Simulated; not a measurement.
# Te6Ni3, PBE: a self-consistent calculation at fixed positions

Program: an electronic-structure code (development build), plane waves with its own PAW datasets. The cell is a known structure type with other elements put in, then strained and with its atoms displaced. It was generated, and needn't be a real material.

## Input

Lengths are in Å, energies in eV and positions fractional. Keys for the starting density, mixing and convergence are left out.

```yaml
crystal:
  lattice:
    - [-0.151219, 3.805428, -0.06002]
    - [10.410913, -2.280138, 0.19844]
    - [-0.011101, 0.0768, -5.1933]
  atoms:
    - { symbol: Te, position: [0.429953, 0.910545, 0.252354] }
    - { symbol: Te, position: [0.571315, 0.106102, 0.791314] }
    - { symbol: Te, position: [0.90462, 0.749946, 0.718325] }
    - { symbol: Te, position: [0.148565, 0.220655, 0.280293] }
    - { symbol: Ni, position: [0.00924, 0.985495, 0.482022] }
    - { symbol: Ni, position: [0.301838, 0.683842, 0.012694] }
    - { symbol: Ni, position: [0.632092, 0.299551, 0.98398] }
    - { symbol: Te, position: [0.782639, 0.575054, 0.252125] }
    - { symbol: Te, position: [0.208954, 0.433269, 0.763702] }
kpoints:
  mp_grid: { grid: [5, 2, 4], shift: [0.0, 0.0, 0.5] }
magnetization:
  spin_polarized: false
scf:
  occupations: { method: fermi_dirac }
  lower_state_search: "off"
hamiltonian:
  pseudopotentials: { kind: paw }
  xc: pbe
basis:
  ecutwfc: 420
```

## Result

- Free energy: -59399.0461 eV per cell, -6599.8940 eV per atom (its zero depends on the PAW datasets)
- Energy extrapolated to zero smearing: -59398.9629 eV per cell
- Valence electrons: 150
- k-points at the start of the run: 20
- Spin: not polarised

Electrons near each atom are the smooth valence density's integral over a sphere (radii in Å: Te 1.40, Ni 1.38). The spheres may overlap, only waves up to 11 Å⁻¹ are summed, and the values aren't ionic charges.

| Atom | Electrons |
|---|---|
| Te 1 | 14.24 |
| Te 2 | 14.17 |
| Te 3 | 14.11 |
| Te 4 | 14.11 |
| Ni 5 | 17.92 |
| Ni 6 | 17.89 |
| Ni 7 | 18.04 |
| Te 8 | 14.09 |
| Te 9 | 14.03 |

Long-wave Fourier components of the smooth valence density, as its integral over the cell times exp(-iG·r), in electrons:

| h k l | d, Å | Re | Im |
|---|---|---|---|
| 0 1 0 | 10.312 | 5.16 | 0.61 |
| 0 0 1 | 5.191 | 15.3 | -2.00 |
| 0 2 0 | 5.156 | -8.28 | -5.99 |
| 0 1 -1 | 4.668 | -29.2 | 0.62 |
| 0 1 1 | 4.606 | -22.3 | -10.0 |
| 1 -1 0 | 3.785 | -4.58 | -10.2 |
| 0 2 -1 | 3.689 | -29.1 | -2.19 |
| 1 0 0 | 3.684 | 0.85 | -6.41 |
| 0 2 1 | 3.628 | -33.2 | -10.4 |
| 0 3 0 | 3.437 | 23.5 | 7.63 |
| 1 -2 0 | 3.435 | 2.72 | 1.07 |
| 1 1 0 | 3.221 | 6.44 | 9.10 |
| 1 -1 1 | 3.106 | -37.4 | -4.59 |
| 1 0 1 | 3.041 | -36.1 | -0.78 |

This state isn't known to be the ground state.
